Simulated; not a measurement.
# Cr2N2, HSE06: a self-consistent calculation at fixed positions

Program: an electronic-structure code (development build), plane waves with its own PAW datasets. The cell is strained, with displaced atoms. It was generated, and needn't be a real material.

## Input

Lengths are in Å, energies in eV and positions fractional. Keys for the starting density, mixing and convergence are left out.

```yaml
crystal:
  lattice:
    - [-2.048995, -0.001647, 2.060467]
    - [2.006384, -0.005272, 2.017856]
    - [-0.003625, 4.120501, -0.006919]
  atoms:
    - { symbol: Cr, position: [0.000479, 0.995729, 0.977405], spin: 3.0 }
    - { symbol: Cr, position: [0.481109, 0.494491, 0.464896], spin: -3.0 }
    - { symbol: "N", position: [0.026539, 0.997845, 0.490838] }
    - { symbol: "N", position: [0.479824, 0.475166, 0.972371] }
kpoints:
  mp_grid: { grid: [4, 4, 3], shift: [0, 0, 0] }
magnetization:
  spin_polarized: true
scf:
  occupations: { method: methfessel_paxton, width: 0.0494 }
hamiltonian:
  pseudopotentials: { kind: paw }
  xc: hse06
basis:
  ecutwfc: 420
```

## Result

The hybrid ran on the mesh above. Its free energy and density were then corrected to a 6×6×5 mesh, by adding the change that a PBE run showed between the two meshes.

- Free energy: -7523.8613 eV per cell, -1880.9653 eV per atom (its zero depends on the PAW datasets)
- Valence electrons: 38
- k-points at the start of the run: 26
- Spin: collinear
- Total spin moment of the cell: about 0.0 μB

Electrons near each atom are the smooth valence density's integral over a sphere (radii in Å: Cr 1.40, N 1.02). The spheres may overlap, only waves up to 11 Å⁻¹ are summed, and the values aren't ionic charges. The spin moments are the program's own, from other spheres that don't overlap.

| Atom | Electrons | Spin moment, μB |
|---|---|---|
| Cr 1 | 14.26 | 2.28 |
| Cr 2 | 14.29 | -2.28 |
| N 3 | 5.18 | -0.04 |
| N 4 | 5.17 | 0.04 |

Long-wave Fourier components of the smooth valence density, as its integral over the cell times exp(-iG·r), in electrons:

| h k l | d, Å | Re | Im |
|---|---|---|---|
| 0 0 1 | 4.120 | 0.10 | -0.37 |
| 1 0 0 | 2.906 | 0.05 | -2.15 |
| 0 1 0 | 2.845 | 0.04 | -0.56 |
| 1 0 -1 | 2.376 | 10.1 | -1.19 |
| 1 0 1 | 2.373 | 9.78 | 3.21 |
| 0 1 -1 | 2.345 | 9.90 | -2.19 |
| 0 1 1 | 2.337 | 9.85 | 2.19 |
| 0 0 2 | 2.060 | 17.0 | 5.83 |
| 1 1 0 | 2.039 | 17.7 | 1.47 |
| 1 -1 0 | 2.027 | 17.7 | -0.09 |
| 1 1 -1 | 1.830 | 0.00 | 0.28 |
| 1 1 1 | 1.825 | 0.15 | -0.23 |
| 1 -1 1 | 1.820 | 0.24 | -0.64 |
| 1 -1 -1 | 1.818 | -0.02 | -0.14 |

This state isn't known to be the ground state. A hybrid can settle in a wrong state on a partly filled d or f shell, so these values are doubtful.
